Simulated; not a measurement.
# Ru2C2O6, a composed functional: a self-consistent calculation at fixed positions

Program: an electronic-structure code (development build), plane waves with its own PAW datasets. The cell is a known structure type with other elements put in, at an estimated volume. It was generated, and needn't be a real material.

## Input

Lengths are in Å, energies in eV and positions fractional. Keys for the starting density, mixing and convergence are left out.

```yaml
crystal:
  lattice:
    - [4.8292407, 0.0, 0.0]
    - [-2.41461984, 4.1822475, 0.0]
    - [0.0, -2.78816196, 5.16681547]
  atoms:
    - { symbol: Ru, position: [0.0, 0.0, 0.0] }
    - { symbol: Ru, position: [0.5, 0.0, 0.5] }
    - { symbol: C, position: [0.25, 0.5, 0.75] }
    - { symbol: C, position: [0.75, 0.5, 0.25] }
    - { symbol: O, position: [0.5266, 0.5, 0.75] }
    - { symbol: O, position: [0.25, 0.7766, 0.75] }
    - { symbol: O, position: [0.9734, 0.2234, 0.75] }
    - { symbol: O, position: [0.4734, 0.5, 0.25] }
    - { symbol: O, position: [0.75, 0.2234, 0.25] }
    - { symbol: O, position: [0.0266, 0.7766, 0.25] }
kpoints:
  mp_grid: { grid: [5, 5, 4], shift: [0.0, 0.5, 0.5] }
magnetization:
  spin_polarized: false
scf:
  occupations: { method: fermi_dirac, width: 0.0188 }
  lower_state_search: "off"
hamiltonian:
  pseudopotentials: { kind: paw }
  xc:
    exchange: { pbe: { weight: 1.0, kappa: 1.022, mu: 0.1054 } }
    correlation: { pbe: { weight: 1.0, beta: 0.0408 } }
basis:
  ecutwfc: 420
```

## Result

- Free energy: -15455.6099 eV per cell, -1545.5610 eV per atom (its zero depends on the PAW datasets)
- Energy extrapolated to zero smearing: -15455.6099 eV per cell
- Valence electrons: 76
- k-points at the start of the run: 30
- Spin: not polarised

Electrons near each atom are the smooth valence density's integral over a sphere (radii in Å: Ru 1.40, C 1.06, O 0.95). The spheres may overlap, only waves up to 11 Å⁻¹ are summed, and the values aren't ionic charges.

| Atom | Electrons |
|---|---|
| Ru 1 | 14.96 |
| Ru 2 | 14.96 |
| C 3 | 5.40 |
| C 4 | 5.40 |
| O 5 | 5.84 |
| O 6 | 5.84 |
| O 7 | 5.84 |
| O 8 | 5.84 |
| O 9 | 5.84 |
| O 10 | 5.84 |

Long-wave Fourier components of the smooth valence density, as its integral over the cell times exp(-iG·r), in electrons:

| h k l | d, Å | Re | Im |
|---|---|---|---|
| 0 1 0 | 3.681 | 11.0 | 0.00 |
| 1 0 -1 | 3.681 | 11.0 | 0.00 |
| 1 -1 1 | 3.681 | 11.0 | 0.00 |
| 0 1 -2 | 2.842 | 27.6 | 0.00 |
| 1 0 1 | 2.842 | 27.6 | 0.00 |
| 1 -1 -1 | 2.842 | 27.6 | 0.00 |
| 0 0 2 | 2.583 | -10.2 | 0.00 |
| 1 1 -1 | 2.415 | 8.80 | 0.00 |
| 1 -2 1 | 2.415 | 8.80 | 0.00 |
| 2 -1 0 | 2.415 | 8.80 | 0.00 |
| 1 1 0 | 2.188 | 15.2 | 0.00 |
| 1 -2 0 | 2.188 | -15.2 | 0.00 |
| 1 1 -2 | 2.188 | -15.2 | 0.00 |
| 2 -1 -1 | 2.188 | 15.2 | 0.00 |

This state isn't known to be the ground state.
